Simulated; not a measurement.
# Nb2Mn3Ge3, LDA: a self-consistent calculation at fixed positions

Program: an electronic-structure code (development build), plane waves with its own PAW datasets. The cell is a crystal's, with a point defect. It was generated, and needn't be a real material.

## Input

Lengths are in Å, energies in eV and positions fractional. Keys for the starting density, mixing and convergence are left out.

```yaml
crystal:
  lattice:
    - [6.392126, -0.088333, 0.006392]
    - [-3.272562, 5.445305, -0.022799]
    - [0.003549, -0.012567, 3.492451]
  atoms:
    - { symbol: Nb, position: [0.428097, 0.427372, 0.514086] }
    - { symbol: Nb, position: [0.988487, 0.572383, 0.491542] }
    - { symbol: Mn, position: [0.256866, 0.00586, 0.007247] }
    - { symbol: Mn, position: [0.754064, 0.752319, 0.9856] }
    - { symbol: Mn, position: [0.996724, 0.243362, 0.994148] }
    - { symbol: Ge, position: [0.325649, 0.665665, 0.00866] }
    - { symbol: Ge, position: [0.67469, 0.332257, 0.008059] }
    - { symbol: Ge, position: [0.990853, 0.9995, 0.493328] }
kpoints:
  mp_grid: { grid: [4, 4, 5], shift: [0.5, 0.5, 0.0] }
magnetization:
  spin_polarized: false
scf:
  occupations: { method: fermi_dirac }
  lower_state_search: "off"
hamiltonian:
  pseudopotentials: { kind: paw }
  xc: lda
basis:
  ecutwfc: 420
```

## Result

- Free energy: -33056.0429 eV per cell, -4132.0054 eV per atom (its zero depends on the PAW datasets)
- Energy extrapolated to zero smearing: -33055.8822 eV per cell
- Valence electrons: 113
- k-points at the start of the run: 40
- Spin: not polarised

Electrons near each atom are the smooth valence density's integral over a sphere (radii in Å: Nb 1.40, Mn 1.40, Ge 1.40). The spheres may overlap, only waves up to 11 Å⁻¹ are summed, and the values aren't ionic charges.

| Atom | Electrons |
|---|---|
| Nb 1 | 11.55 |
| Nb 2 | 11.63 |
| Mn 3 | 14.82 |
| Mn 4 | 15.06 |
| Mn 5 | 15.03 |
| Ge 6 | 13.51 |
| Ge 7 | 13.65 |
| Ge 8 | 13.78 |

Long-wave Fourier components of the smooth valence density, as its integral over the cell times exp(-iG·r), in electrons:

| h k l | d, Å | Re | Im |
|---|---|---|---|
| 1 -1 0 | 5.568 | 13.9 | -4.72 |
| 1 0 0 | 5.433 | 15.1 | -2.77 |
| 0 1 0 | 5.399 | -4.68 | -0.54 |
| 0 0 1 | 3.492 | 28.8 | -0.34 |
| 2 -1 0 | 3.195 | 7.11 | 15.9 |
| 1 -2 0 | 3.175 | 17.1 | -11.5 |
| 1 1 0 | 3.099 | 16.5 | -12.0 |
| 1 -1 1 | 2.966 | -11.3 | 4.83 |
| 1 -1 -1 | 2.951 | -9.37 | 0.77 |
| 0 1 -1 | 2.942 | 3.61 | 0.04 |
| 1 0 -1 | 2.941 | -7.63 | 2.43 |
| 1 0 1 | 2.935 | -9.92 | 1.58 |
| 0 1 1 | 2.923 | 3.29 | -1.05 |
| 2 -2 0 | 2.784 | 0.93 | 6.67 |

This state isn't known to be the ground state.
